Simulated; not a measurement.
# Sm6Ir2, PBE: a self-consistent calculation at fixed positions

Program: an electronic-structure code (development build), plane waves with its own PAW datasets. The cell is a known structure type with other elements put in, at an estimated volume. It was generated, and needn't be a real material.

## Input

Lengths are in Å, energies in eV and positions fractional. Keys for the starting density, mixing and convergence are left out.

```yaml
crystal:
  lattice:
    - [6.126013, 0.0, 0.0]
    - [0.0, 6.126013, 0.0]
    - [0.0, 0.0, 6.126013]
  atoms:
    - { symbol: Sm, position: [0.25, 0.0, 0.5] }
    - { symbol: Sm, position: [0.5, 0.75, 0.0] }
    - { symbol: Sm, position: [0.75, 0.0, 0.5] }
    - { symbol: Sm, position: [0.5, 0.25, 0.0] }
    - { symbol: Sm, position: [0.0, 0.5, 0.75] }
    - { symbol: Sm, position: [0.0, 0.5, 0.25] }
    - { symbol: Ir, position: [0.0, 0.0, 0.0] }
    - { symbol: Ir, position: [0.5, 0.5, 0.5] }
kpoints:
  mp_grid: { grid: [3, 3, 3], shift: [0.0, 0.0, 0.0] }
magnetization:
  spin_polarized: false
scf:
  occupations: { method: fermi_dirac }
  lower_state_search: "off"
hamiltonian:
  pseudopotentials: { kind: paw }
  xc: pbe
basis:
  ecutwfc: 420
```

## Result

- Free energy: -73312.1880 eV per cell, -9164.0235 eV per atom (its zero depends on the PAW datasets)
- Energy extrapolated to zero smearing: -73310.0352 eV per cell
- Valence electrons: 130
- k-points at the start of the run: 4
- Spin: not polarised

Electrons near each atom are the smooth valence density's integral over a sphere (radii in Å: Sm 1.40, Ir 1.40). The spheres may overlap, only waves up to 11 Å⁻¹ are summed, and the values aren't ionic charges.

| Atom | Electrons |
|---|---|
| Sm 1 | 13.75 |
| Sm 2 | 13.75 |
| Sm 3 | 13.75 |
| Sm 4 | 13.75 |
| Sm 5 | 13.75 |
| Sm 6 | 13.75 |
| Ir 7 | 15.61 |
| Ir 8 | 15.61 |

Long-wave Fourier components of the smooth valence density, as its integral over the cell times exp(-iG·r), in electrons:

| h k l | d, Å | Re | Im |
|---|---|---|---|
| 0 1 1 | 4.332 | 3.25 | 0.00 |
| 0 1 -1 | 4.332 | 3.25 | 0.00 |
| 1 0 1 | 4.332 | 3.25 | 0.00 |
| 1 0 -1 | 4.332 | 3.25 | 0.00 |
| 1 1 0 | 4.332 | 3.25 | 0.00 |
| 1 -1 0 | 4.332 | 3.25 | 0.00 |
| 0 0 2 | 3.063 | 38.1 | 0.00 |
| 0 2 0 | 3.063 | 38.1 | 0.00 |
| 2 0 0 | 3.063 | 38.1 | 0.00 |
| 0 1 2 | 2.740 | 31.5 | 0.00 |
| 0 1 -2 | 2.740 | 31.5 | 0.00 |
| 0 2 1 | 2.740 | -31.5 | 0.00 |
| 0 2 -1 | 2.740 | -31.5 | 0.00 |
| 1 0 2 | 2.740 | -31.5 | 0.00 |

This state isn't known to be the ground state.
